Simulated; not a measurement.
# GeS4SrLi2Te4, PBE: a self-consistent calculation at fixed positions

Program: an electronic-structure code (development build), plane waves with its own PAW datasets. The cell is a stack of two films. It was generated, and needn't be a real material.

## Input

Lengths are in Å, energies in eV and positions fractional. Keys for the starting density, mixing and convergence are left out.

```yaml
crystal:
  lattice:
    - [5.514312, -0.092528, -0.061834]
    - [-2.212492, -4.738652, 0.066034]
    - [-0.143881, -0.108048, 12.737957]
  atoms:
    - { symbol: Ge, position: [0.490566, 0.158825, 0.071] }
    - { symbol: S, position: [0.07339, 0.105407, 0.100235] }
    - { symbol: S, position: [0.492354, 0.788179, 0.0522] }
    - { symbol: S, position: [0.295131, 0.795695, 0.398902] }
    - { symbol: S, position: [0.738975, 0.326083, 0.249482] }
    - { symbol: Sr, position: [0.691029, 0.848103, 0.334151] }
    - { symbol: Li, position: [0.447234, 0.150115, 0.471215] }
    - { symbol: Li, position: [0.161455, 0.535283, 0.203632] }
    - { symbol: Te, position: [0.063186, 0.837712, 0.575358] }
    - { symbol: Te, position: [0.755656, 0.22651, 0.796053] }
    - { symbol: Te, position: [0.540849, 0.609312, 0.692327] }
    - { symbol: Te, position: [0.259922, 0.960768, 0.914823] }
kpoints:
  mp_grid: { grid: [4, 4, 2], shift: [0.0, 0.5, 0.5] }
magnetization:
  spin_polarized: false
scf:
  occupations: { method: fermi_dirac }
  lower_state_search: "off"
hamiltonian:
  pseudopotentials: { kind: paw }
  xc: pbe
basis:
  ecutwfc: 420
```

## Result

- Free energy: -39776.4554 eV per cell, -3314.7046 eV per atom (its zero depends on the PAW datasets)
- Energy extrapolated to zero smearing: -39776.3616 eV per cell
- Valence electrons: 118
- k-points at the start of the run: 16
- Spin: not polarised

Electrons near each atom are the smooth valence density's integral over a sphere (radii in Å: Ge 1.40, S 1.32, Sr 1.40, Li 1.40, Te 1.40). The spheres may overlap, only waves up to 11 Å⁻¹ are summed, and the values aren't ionic charges.

| Atom | Electrons |
|---|---|
| Ge 1 | 13.65 |
| S 2 | 5.30 |
| S 3 | 5.60 |
| S 4 | 5.58 |
| S 5 | 5.35 |
| Sr 6 | 8.36 |
| Li 7 | 3.24 |
| Li 8 | 2.82 |
| Te 9 | 14.02 |
| Te 10 | 13.95 |
| Te 11 | 13.91 |
| Te 12 | 14.09 |

Long-wave Fourier components of the smooth valence density, as its integral over the cell times exp(-iG·r), in electrons:

| h k l | d, Å | Re | Im |
|---|---|---|---|
| 0 0 1 | 12.734 | 9.45 | 12.4 |
| 0 0 2 | 6.367 | -1.13 | -7.17 |
| 1 0 0 | 5.035 | -18.2 | -0.49 |
| 0 1 0 | 4.775 | 24.0 | 5.59 |
| 1 0 -1 | 4.704 | -10.9 | -6.35 |
| 1 0 1 | 4.661 | -15.6 | -5.38 |
| 1 -1 0 | 4.499 | -11.9 | -18.8 |
| 0 1 1 | 4.497 | 9.75 | -27.7 |
| 0 1 -1 | 4.445 | 15.4 | -20.6 |
| 1 -1 -1 | 4.280 | -18.5 | -8.06 |
| 0 0 3 | 4.245 | 7.12 | -7.18 |
| 1 -1 1 | 4.205 | -7.66 | -2.40 |
| 1 0 -2 | 3.975 | 5.62 | -29.3 |
| 1 0 2 | 3.924 | 0.83 | -26.2 |

This state isn't known to be the ground state.
